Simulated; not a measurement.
# Cu2CaSSe, PBE0: a self-consistent calculation at fixed positions

Program: an electronic-structure code (development build), plane waves with its own PAW datasets. The cell is a crystal's, with a point defect. It was generated, and needn't be a real material.

## Input

Lengths are in Å, energies in eV and positions fractional. Keys for the starting density, mixing and convergence are left out.

```yaml
crystal:
  lattice:
    - [2.063363, 3.609735, -0.018781]
    - [-2.095141, 3.628082, 0.012919]
    - [-0.052481, -0.005603, 6.836711]
  atoms:
    - { symbol: Cu, position: [0.325321, 0.340925, 0.3578], spin: 1.0 }
    - { symbol: Cu, position: [0.686164, 0.669427, 0.628288], spin: 1.0 }
    - { symbol: Ca, position: [0.00643, 0.992522, 0.013553], spin: 0.0 }
    - { symbol: S, position: [0.313627, 0.36332, 0.742386], spin: 0.0 }
    - { symbol: Se, position: [0.686557, 0.679766, 0.258629], spin: 0.0 }
kpoints:
  mp_grid: { grid: [3, 3, 2], shift: [0, 0, 0] }
magnetization:
  spin_polarized: true
scf:
  occupations: { method: gaussian, width: 0.0442 }
hamiltonian:
  pseudopotentials: { kind: paw }
  xc: pbe0
basis:
  ecutwfc: 420
```

## Result

The hybrid ran on the mesh above. Its free energy and density were then corrected to a 5×5×3 mesh, by adding the change that a PBE run showed between the two meshes.

- Free energy: -21444.5665 eV per cell, -4288.9133 eV per atom (its zero depends on the PAW datasets)
- Valence electrons: 70
- k-points at the start of the run: 10
- Spin: collinear, with every site's spin moment under 0.01 μB

Electrons near each atom are the smooth valence density's integral over a sphere (radii in Å: Cu 1.40, Ca 1.40, S 1.32, Se 1.40). The spheres may overlap, only waves up to 11 Å⁻¹ are summed, and the values aren't ionic charges.

| Atom | Electrons |
|---|---|
| Cu 1 | 18.47 |
| Cu 2 | 18.39 |
| Ca 3 | 8.36 |
| S 4 | 5.36 |
| Se 5 | 15.29 |

Long-wave Fourier components of the smooth valence density, as its integral over the cell times exp(-iG·r), in electrons:

| h k l | d, Å | Re | Im |
|---|---|---|---|
| 0 0 1 | 6.836 | -16.2 | -11.3 |
| 0 1 0 | 3.619 | -17.2 | 9.20 |
| 1 1 0 | 3.619 | -20.8 | -4.67 |
| 1 0 0 | 3.592 | -12.9 | 8.20 |
| 0 0 2 | 3.418 | -12.9 | -0.46 |
| 0 1 1 | 3.215 | 9.50 | 2.14 |
| 1 1 -1 | 3.201 | 9.80 | -4.53 |
| 1 0 -1 | 3.198 | 21.7 | -5.76 |
| 1 1 1 | 3.196 | 25.0 | 5.44 |
| 0 1 -1 | 3.182 | 23.1 | -4.84 |
| 1 0 1 | 3.161 | 7.02 | 1.98 |
| 0 1 2 | 2.501 | 33.3 | -6.81 |
| 1 0 -2 | 2.494 | -12.3 | -3.36 |
| 1 1 -2 | 2.487 | 34.3 | 3.18 |

This state isn't known to be the ground state.
